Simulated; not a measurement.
# F6KYCs2, PBE: a self-consistent calculation at fixed positions

Program: an electronic-structure code (development build), plane waves with its own PAW datasets. The cell is strained, with displaced atoms. It was generated, and needn't be a real material.

## Input

Lengths are in Å, energies in eV and positions fractional. Keys for the starting density, mixing and convergence are left out.

```yaml
crystal:
  lattice:
    - [0.043546, 4.917836, 4.899966]
    - [4.949437, 0.076247, 4.867264]
    - [4.95319, 4.888888, 0.072494]
  atoms:
    - { symbol: F, position: [0.751965, 0.208417, 0.221689] }
    - { symbol: F, position: [0.24611, 0.748173, 0.241028] }
    - { symbol: F, position: [0.228549, 0.776532, 0.789236] }
    - { symbol: F, position: [0.787392, 0.207953, 0.794425] }
    - { symbol: F, position: [0.249396, 0.200798, 0.782545] }
    - { symbol: F, position: [0.762736, 0.799795, 0.227336] }
    - { symbol: K, position: [0.531994, 0.495186, 0.479287] }
    - { symbol: "Y", position: [0.987988, 0.991904, 0.007613] }
    - { symbol: Cs, position: [0.248338, 0.253665, 0.241494] }
    - { symbol: Cs, position: [0.748208, 0.744683, 0.748901] }
kpoints:
  mp_grid: { grid: [3, 3, 3], shift: [0.5, 0.0, 0.0] }
magnetization:
  spin_polarized: false
scf:
  occupations: { method: fermi_dirac }
  lower_state_search: "off"
hamiltonian:
  pseudopotentials: { kind: paw }
  xc: pbe
basis:
  ecutwfc: 420
```

## Result

- Free energy: -21594.3033 eV per cell, -2159.4303 eV per atom (its zero depends on the PAW datasets)
- Energy extrapolated to zero smearing: -21594.3033 eV per cell
- Valence electrons: 80
- k-points at the start of the run: 14
- Spin: not polarised

Electrons near each atom are the smooth valence density's integral over a sphere (radii in Å: F 0.96, K 1.40, Y 1.40, Cs 1.40). The spheres may overlap, only waves up to 11 Å⁻¹ are summed, and the values aren't ionic charges.

| Atom | Electrons |
|---|---|
| F 1 | 6.71 |
| F 2 | 6.67 |
| F 3 | 6.70 |
| F 4 | 6.74 |
| F 5 | 6.68 |
| F 6 | 6.74 |
| K 7 | 7.84 |
| Y 8 | 9.27 |
| Cs 9 | 6.67 |
| Cs 10 | 6.67 |

Long-wave Fourier components of the smooth valence density, as its integral over the cell times exp(-iG·r), in electrons:

| h k l | d, Å | Re | Im |
|---|---|---|---|
| 1 1 1 | 5.710 | 10.4 | 0.83 |
| 1 0 0 | 5.643 | 4.39 | 1.79 |
| 0 0 1 | 5.597 | 8.74 | -1.74 |
| 0 1 0 | 5.591 | 9.31 | 0.57 |
| 0 1 1 | 4.929 | 17.4 | 0.49 |
| 1 0 1 | 4.864 | 17.1 | 1.41 |
| 1 1 0 | 4.846 | 16.9 | 1.95 |
| 1 1 2 | 3.479 | 10.3 | 1.79 |
| 2 1 1 | 3.471 | 7.87 | 4.93 |
| 1 2 1 | 3.470 | 10.9 | 1.37 |
| 1 -1 0 | 3.446 | 8.11 | 1.08 |
| 1 0 -1 | 3.442 | 7.91 | -2.20 |
| 0 1 -1 | 3.397 | 9.40 | -2.29 |
| 1 2 2 | 2.985 | -1.83 | -1.34 |

This state isn't known to be the ground state.
